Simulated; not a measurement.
# PLiS4Bi, r2SCAN with spin-orbit coupling: a self-consistent calculation at fixed positions

Program: an electronic-structure code (development build), plane waves with its own PAW datasets. The cell is a known structure type with other elements put in, at an estimated volume. It was generated, and needn't be a real material.

## Input

Lengths are in Å, energies in eV and positions fractional. Keys for the starting density, mixing and convergence are left out.

```yaml
crystal:
  lattice:
    - [0.0, 5.982691, 0.0]
    - [5.982691, 0.0, 0.0]
    - [2.991345, 2.991345, -4.647064]
  atoms:
    - { symbol: P, position: [0.75, 0.25, 0.5] }
    - { symbol: Li, position: [0.5, 0.5, 0.0] }
    - { symbol: S, position: [0.412, 0.9223, 0.7304] }
    - { symbol: S, position: [0.0777, 0.1424, 0.2696] }
    - { symbol: S, position: [0.8576, 0.3473, 0.7304] }
    - { symbol: S, position: [0.6527, 0.588, 0.2696] }
    - { symbol: Bi, position: [0.0, 0.0, 0.0] }
kpoints:
  mp_grid: { grid: [4, 4, 4], shift: [0.0, 0.0, 0.5] }
magnetization:
  noncollinear: true
  spin_orbit: true
scf:
  occupations: { method: gaussian, width: 0.1227 }
hamiltonian:
  pseudopotentials: { kind: paw_fr }
  xc: r2scan
basis:
  ecutwfc: 500
```

## Result

- Free energy: -16963.9384 eV per cell, -2423.4198 eV per atom (its zero depends on the PAW datasets)
- Energy extrapolated to zero smearing: -16963.9234 eV per cell
- Valence electrons: 47
- k-points at the start of the run: 64 (the crystal's symmetry wasn't imposed)
- Spin: spinor wavefunctions, with every site's spin moment under 0.01 μB

Electrons near each atom are the smooth valence density's integral over a sphere (radii in Å: P 1.39, Li 1.40, S 1.32, Bi 1.40). The spheres may overlap, only waves up to 11 Å⁻¹ are summed, and the values aren't ionic charges.

| Atom | Electrons |
|---|---|
| P 1 | 5.13 |
| Li 2 | 2.67 |
| S 3 | 5.51 |
| S 4 | 5.51 |
| S 5 | 5.51 |
| S 6 | 5.51 |
| Bi 7 | 13.08 |

Long-wave Fourier components of the smooth valence density, as its integral over the cell times exp(-iG·r), in electrons:

| h k l | d, Å | Re | Im |
|---|---|---|---|
| 0 1 0 | 5.031 | 9.49 | -5.97 |
| 1 0 0 | 5.031 | 9.49 | 5.97 |
| 0 1 1 | 5.031 | 9.49 | 5.97 |
| 1 0 1 | 5.031 | 9.49 | -5.97 |
| 0 0 1 | 4.647 | 8.02 | 0.00 |
| 1 -1 0 | 4.230 | 9.14 | 0.00 |
| 1 1 1 | 4.230 | 9.14 | 0.00 |
| 1 1 0 | 3.128 | 11.9 | -10.8 |
| 1 -1 1 | 3.128 | 11.9 | -10.8 |
| 1 -1 -1 | 3.128 | 11.9 | 10.8 |
| 1 1 2 | 3.128 | 11.9 | 10.8 |
| 0 2 1 | 2.991 | 1.73 | 0.00 |
| 2 0 1 | 2.991 | 1.73 | 0.00 |
| 0 1 -1 | 2.751 | 5.17 | 0.14 |

This state isn't known to be the ground state.
